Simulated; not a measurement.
# Si2Co3Hf, PBE: a self-consistent calculation at fixed positions

Program: an electronic-structure code (development build), plane waves with its own PAW datasets. The cell is a known structure type with other elements put in, then strained and with its atoms displaced. It was generated, and needn't be a real material.

## Input

Lengths are in Å, energies in eV and positions fractional. Keys for the starting density, mixing and convergence are left out.

```yaml
crystal:
  lattice:
    - [2.585748, 4.49089, -0.010194]
    - [-2.821616, 4.627069, 0.205459]
    - [-0.135273, 0.070716, 3.231016]
  atoms:
    - { symbol: Si, position: [0.31471, 0.322409, 0.093245] }
    - { symbol: Si, position: [0.646395, 0.6534, 0.998003] }
    - { symbol: Co, position: [0.493923, 0.516384, 0.526078] }
    - { symbol: Co, position: [0.486541, 0.971244, 0.490516] }
    - { symbol: Co, position: [0.997382, 0.543019, 0.42864] }
    - { symbol: Hf, position: [0.937193, 0.009746, 0.05134] }
kpoints:
  mp_grid: { grid: [4, 4, 6], shift: [0.5, 0.5, 0.5] }
magnetization:
  spin_polarized: false
scf:
  occupations: { method: fermi_dirac }
  lower_state_search: "off"
hamiltonian:
  pseudopotentials: { kind: paw }
  xc: pbe
basis:
  ecutwfc: 420
```

## Result

- Free energy: -32372.1496 eV per cell, -5395.3583 eV per atom (its zero depends on the PAW datasets)
- Energy extrapolated to zero smearing: -32372.0682 eV per cell
- Valence electrons: 85
- k-points at the start of the run: 48
- Spin: not polarised

Electrons near each atom are the smooth valence density's integral over a sphere (radii in Å: Si 1.40, Co 1.39, Hf 1.40). The spheres may overlap, only waves up to 11 Å⁻¹ are summed, and the values aren't ionic charges.

| Atom | Electrons |
|---|---|
| Si 1 | 4.67 |
| Si 2 | 4.69 |
| Co 3 | 17.47 |
| Co 4 | 17.41 |
| Co 5 | 17.54 |
| Hf 6 | 23.83 |

Long-wave Fourier components of the smooth valence density, as its integral over the cell times exp(-iG·r), in electrons:

| h k l | d, Å | Re | Im |
|---|---|---|---|
| 0 1 0 | 4.739 | 4.55 | 6.76 |
| 1 1 0 | 4.552 | 4.08 | 5.43 |
| 1 0 0 | 4.542 | 2.62 | 6.37 |
| 0 0 1 | 3.221 | -18.3 | -10.9 |
| 0 1 1 | 2.785 | 25.8 | -9.75 |
| 1 2 0 | 2.701 | 4.73 | -4.32 |
| 1 -1 0 | 2.694 | 4.38 | 6.60 |
| 1 0 -1 | 2.688 | 24.5 | 18.2 |
| 1 1 1 | 2.681 | 27.0 | 9.15 |
| 2 1 0 | 2.591 | 0.79 | 17.9 |
| 1 1 -1 | 2.581 | 20.0 | 2.60 |
| 1 0 1 | 2.571 | 27.0 | -3.74 |
| 0 1 -1 | 2.558 | 23.3 | -4.44 |
| 0 2 0 | 2.369 | 44.2 | -5.85 |

This state isn't known to be the ground state.
